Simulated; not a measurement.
# La2S2, PBE: a self-consistent calculation at fixed positions

Program: an electronic-structure code (development build), plane waves with its own PAW datasets. The cell is strained, with displaced atoms. It was generated, and needn't be a real material.

## Input

Lengths are in Å, energies in eV and positions fractional. Keys for the starting density, mixing and convergence are left out.

```yaml
crystal:
  lattice:
    - [-2.93608, -0.051748, 2.865255]
    - [2.898036, 0.024705, 2.827211]
    - [0.076453, 5.672112, -0.027043]
  atoms:
    - { symbol: La, position: [0.083418, 0.969882, 0.988622] }
    - { symbol: La, position: [0.48707, 0.4892, 0.501261] }
    - { symbol: S, position: [0.001441, 0.988829, 0.512716] }
    - { symbol: S, position: [0.483899, 0.548579, 0.989843] }
kpoints:
  mp_grid: { grid: [5, 5, 3], shift: [0.5, 0.5, 0.0] }
magnetization:
  spin_polarized: false
scf:
  occupations: { method: fermi_dirac, width: 0.0155 }
  lower_state_search: "off"
hamiltonian:
  pseudopotentials: { kind: paw }
  xc: pbe
basis:
  ecutwfc: 420
```

## Result

- Free energy: -14311.5189 eV per cell, -3577.8797 eV per atom (its zero depends on the PAW datasets)
- Energy extrapolated to zero smearing: -14311.5175 eV per cell
- Valence electrons: 34
- k-points at the start of the run: 38
- Spin: not polarised

Electrons near each atom are the smooth valence density's integral over a sphere (radii in Å: La 1.40, S 1.32). The spheres may overlap, only waves up to 11 Å⁻¹ are summed, and the values aren't ionic charges.

| Atom | Electrons |
|---|---|
| La 1 | 8.47 |
| La 2 | 8.32 |
| S 3 | 5.52 |
| S 4 | 5.65 |

Long-wave Fourier components of the smooth valence density, as its integral over the cell times exp(-iG·r), in electrons:

| h k l | d, Å | Re | Im |
|---|---|---|---|
| 0 0 1 | 5.670 | -0.01 | 1.34 |
| 1 0 0 | 4.100 | -0.77 | -4.09 |
| 0 1 0 | 4.047 | 0.11 | 2.22 |
| 1 0 -1 | 3.363 | 2.41 | -2.66 |
| 0 1 1 | 3.313 | 3.10 | 2.30 |
| 1 0 1 | 3.283 | 2.73 | -1.97 |
| 0 1 -1 | 3.276 | 3.33 | 1.57 |
| 1 -1 0 | 2.916 | 11.6 | -1.63 |
| 1 1 0 | 2.846 | 11.9 | -1.02 |
| 0 0 2 | 2.835 | 12.0 | 0.38 |
| 1 -1 -1 | 2.622 | -1.04 | -1.55 |
| 1 -1 1 | 2.566 | -0.78 | -0.53 |
| 1 1 -1 | 2.553 | -0.18 | -2.40 |
| 1 1 1 | 2.534 | -0.02 | -1.35 |

This state isn't known to be the ground state.
